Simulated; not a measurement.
# InLuAu, BLYP: a self-consistent calculation at fixed positions

Program: an electronic-structure code (development build), plane waves with its own PAW datasets. The cell is a known structure type with other elements put in, then strained and with its atoms displaced. It was generated, and needn't be a real material.

## Input

Lengths are in Å, energies in eV and positions fractional. Keys for the starting density, mixing and convergence are left out.

```yaml
crystal:
  lattice:
    - [-0.087438, 3.438851, 3.361516]
    - [3.310753, -0.068028, 3.342105]
    - [3.228581, 3.337268, 0.014145]
  atoms:
    - { symbol: In, position: [0.950499, 0.991071, 0.024814] }
    - { symbol: Lu, position: [0.506735, 0.531892, 0.45101] }
    - { symbol: Au, position: [0.253121, 0.260885, 0.281602] }
kpoints:
  mp_grid: { grid: [5, 5, 5], shift: [0.5, 0.0, 0.0] }
magnetization:
  spin_polarized: false
scf:
  occupations: { method: fermi_dirac }
  lower_state_search: "off"
hamiltonian:
  pseudopotentials: { kind: paw }
  xc: blyp
basis:
  ecutwfc: 420
```

## Result

- Free energy: -33547.4010 eV per cell, -11182.4670 eV per atom (its zero depends on the PAW datasets)
- Energy extrapolated to zero smearing: -33547.3600 eV per cell
- Valence electrons: 57
- k-points at the start of the run: 63
- Spin: not polarised

Electrons near each atom are the smooth valence density's integral over a sphere (radii in Å: In 1.40, Lu 1.40, Au 1.40). The spheres may overlap, only waves up to 11 Å⁻¹ are summed, and the values aren't ionic charges.

| Atom | Electrons |
|---|---|
| In 1 | 11.57 |
| Lu 2 | 22.87 |
| Au 3 | 18.03 |

Long-wave Fourier components of the smooth valence density, as its integral over the cell times exp(-iG·r), in electrons:

| h k l | d, Å | Re | Im |
|---|---|---|---|
| 1 0 0 | 3.958 | -11.0 | -10.6 |
| 0 1 0 | 3.928 | -10.9 | -9.77 |
| 1 1 1 | 3.824 | -6.40 | 14.1 |
| 0 0 1 | 3.803 | -12.2 | -21.0 |
| 1 0 1 | 3.419 | 13.4 | 8.95 |
| 1 1 0 | 3.345 | 12.6 | -0.26 |
| 0 1 1 | 3.310 | 13.9 | 4.48 |
| 1 -1 0 | 2.440 | 30.0 | 4.34 |
| 2 1 1 | 2.403 | 28.7 | 0.55 |
| 0 1 -1 | 2.379 | 27.6 | -4.74 |
| 1 0 -1 | 2.354 | 27.7 | -0.80 |
| 1 2 1 | 2.351 | 28.4 | -3.52 |
| 1 1 2 | 2.321 | 26.9 | 1.49 |
| 2 0 1 | 2.087 | -6.53 | 6.55 |

This state isn't known to be the ground state.
